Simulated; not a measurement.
# Pt2CdSr2, a composed functional: a self-consistent calculation at fixed positions

Program: an electronic-structure code (development build), plane waves with its own PAW datasets. The cell matches entry 2241454 of the Crystallography Open Database, at 1.012 times its volume per atom.

## Input

Lengths are in Å, energies in eV and positions fractional. Keys for the starting density, mixing and convergence are left out.

```yaml
crystal:
  lattice:
    - [-2.288601, 2.979006, 4.611434]
    - [4.577202, 0.0, 0.0]
    - [2.288601, 2.979006, -4.611434]
  atoms:
    - { symbol: Pt, position: [0.73034, 0.5, 0.73034] }
    - { symbol: Pt, position: [0.26966, 0.5, 0.26966] }
    - { symbol: Cd, position: [0.0, 0.0, 0.0] }
    - { symbol: Sr, position: [0.69995, 0.19995, 0.30005] }
    - { symbol: Sr, position: [0.30005, 0.80005, 0.69995] }
kpoints:
  mp_grid: { grid: [2, 3, 2], shift: [0, 0, 0] }
magnetization:
  spin_polarized: false
scf:
  occupations: { method: fermi_dirac }
hamiltonian:
  pseudopotentials: { kind: paw }
  xc:
    exchange: pbe
    correlation: pbe
    exx: { coeff: 0.167, omega: 0.177 }
basis:
  ecutwfc: 420
```

## Result

The hybrid ran on the mesh above. Its free energy and density were then corrected to a 4×5×4 mesh, by adding the change that a PBE run showed between the two meshes.

- Free energy: -40401.4983 eV per cell, -8080.2997 eV per atom (its zero depends on the PAW datasets)
- Valence electrons: 76
- k-points at the start of the run: 6
- Spin: not polarised

Electrons near each atom are the smooth valence density's integral over a sphere (radii in Å: Pt 1.40, Cd 1.40, Sr 1.40). The spheres may overlap, only waves up to 11 Å⁻¹ are summed, and the values aren't ionic charges.

| Atom | Electrons |
|---|---|
| Pt 1 | 16.96 |
| Pt 2 | 16.96 |
| Cd 3 | 18.85 |
| Sr 4 | 8.06 |
| Sr 5 | 8.06 |

Long-wave Fourier components of the smooth valence density, as its integral over the cell times exp(-iG·r), in electrons:

| h k l | d, Å | Re | Im |
|---|---|---|---|
| 0 0 1 | 5.005 | 8.93 | 0.00 |
| 1 0 0 | 5.005 | 8.93 | 0.00 |
| 1 0 -1 | 4.611 | 34.7 | 0.00 |
| 0 1 0 | 4.100 | -7.63 | 0.00 |
| 1 -1 -1 | 4.100 | -7.64 | 0.00 |
| 0 1 1 | 3.630 | 6.87 | 0.00 |
| 1 -1 0 | 3.630 | 6.87 | 0.00 |
| 1 0 1 | 2.979 | 1.61 | 0.00 |
| 0 1 -1 | 2.852 | 22.6 | 0.00 |
| 1 1 0 | 2.852 | 22.6 | 0.00 |
| 1 -1 -2 | 2.852 | 22.6 | 0.00 |
| 2 -1 -1 | 2.852 | 22.6 | 0.00 |
| 1 0 -2 | 2.732 | 16.8 | 0.00 |
| 2 0 -1 | 2.732 | 16.8 | 0.00 |

This state isn't known to be the ground state.
